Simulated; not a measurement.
# Li2Cr2S4, BLYP: a self-consistent calculation at fixed positions

Program: an electronic-structure code (development build), plane waves with its own PAW datasets. The cell is a crystal's, with a point defect. It was generated, and needn't be a real material. It carries a charge of +1 e.

## Input

Lengths are in Å, energies in eV and positions fractional. Keys for the starting density, mixing and convergence are left out.

```yaml
crystal:
  lattice:
    - [5.266922, 2.889177, -0.085976]
    - [-1.805048, 2.974752, -0.01013]
    - [1.664879, 2.87345, 6.023661]
  atoms:
    - { symbol: Li, position: [0.973407, 0.999041, 0.965716] }
    - { symbol: Cr, position: [0.512152, 0.437457, 0.002381] }
    - { symbol: S, position: [0.97106, 0.387759, 0.220466] }
    - { symbol: S, position: [0.536855, 0.818891, 0.217806] }
    - { symbol: S, position: [0.414076, 0.092608, 0.778054] }
    - { symbol: S, position: [0.018281, 0.680493, 0.710043] }
    - { symbol: Li, position: [0.203352, 0.26734, 0.502423] }
    - { symbol: Cr, position: [0.715617, 0.752081, 0.457285] }
kpoints:
  mp_grid: { grid: [4, 5, 3], shift: [0.0, 0.5, 0.0] }
magnetization:
  spin_polarized: false
scf:
  occupations: { method: fermi_dirac, width: 0.0335 }
  lower_state_search: "off"
hamiltonian:
  pseudopotentials: { kind: paw }
  xc: blyp
total_charge: 1
basis:
  ecutwfc: 420
```

## Result

- Free energy: -10817.1886 eV per cell, -1352.1486 eV per atom (its zero depends on the PAW datasets)
- Energy extrapolated to zero smearing: -10817.1680 eV per cell
- Valence electrons: 57
- k-points at the start of the run: 31
- Spin: not polarised

Electrons near each atom are the smooth valence density's integral over a sphere (radii in Å: Li 1.40, Cr 1.40, S 1.32). The spheres may overlap, only waves up to 11 Å⁻¹ are summed, and the values aren't ionic charges.

| Atom | Electrons |
|---|---|
| Li 1 | 3.23 |
| Cr 2 | 13.14 |
| S 3 | 5.23 |
| S 4 | 5.46 |
| S 5 | 5.20 |
| S 6 | 5.22 |
| Li 7 | 3.11 |
| Cr 8 | 13.05 |

Long-wave Fourier components of the smooth valence density, as the integral over the cell of the density times exp(-iG·r), in electrons:

| h k l | d, Å | Re | Im |
|---|---|---|---|
| 0 0 1 | 6.070 | 1.91 | -2.86 |
| 1 0 0 | 5.441 | -10.6 | 9.76 |
| 1 0 1 | 5.318 | -1.98 | -5.60 |
| 1 0 -1 | 3.400 | -13.8 | -7.92 |
| 0 1 0 | 3.348 | -7.06 | 6.08 |
| 0 1 1 | 3.336 | -4.14 | -9.33 |
| 1 0 2 | 3.311 | -13.9 | 5.77 |
| 1 -1 0 | 3.067 | 15.7 | -1.82 |
| 0 0 2 | 3.035 | 11.1 | 2.90 |
| 2 0 1 | 3.000 | 18.0 | 5.98 |
| 1 1 1 | 2.952 | 13.3 | 6.44 |
| 1 -1 -1 | 2.747 | -8.00 | -3.85 |
| 1 -1 1 | 2.728 | 6.63 | -7.29 |
| 2 0 0 | 2.721 | 8.12 | -4.17 |

This state isn't known to be the ground state. Spin polarisation was switched off, and a magnetic state may lie much lower.
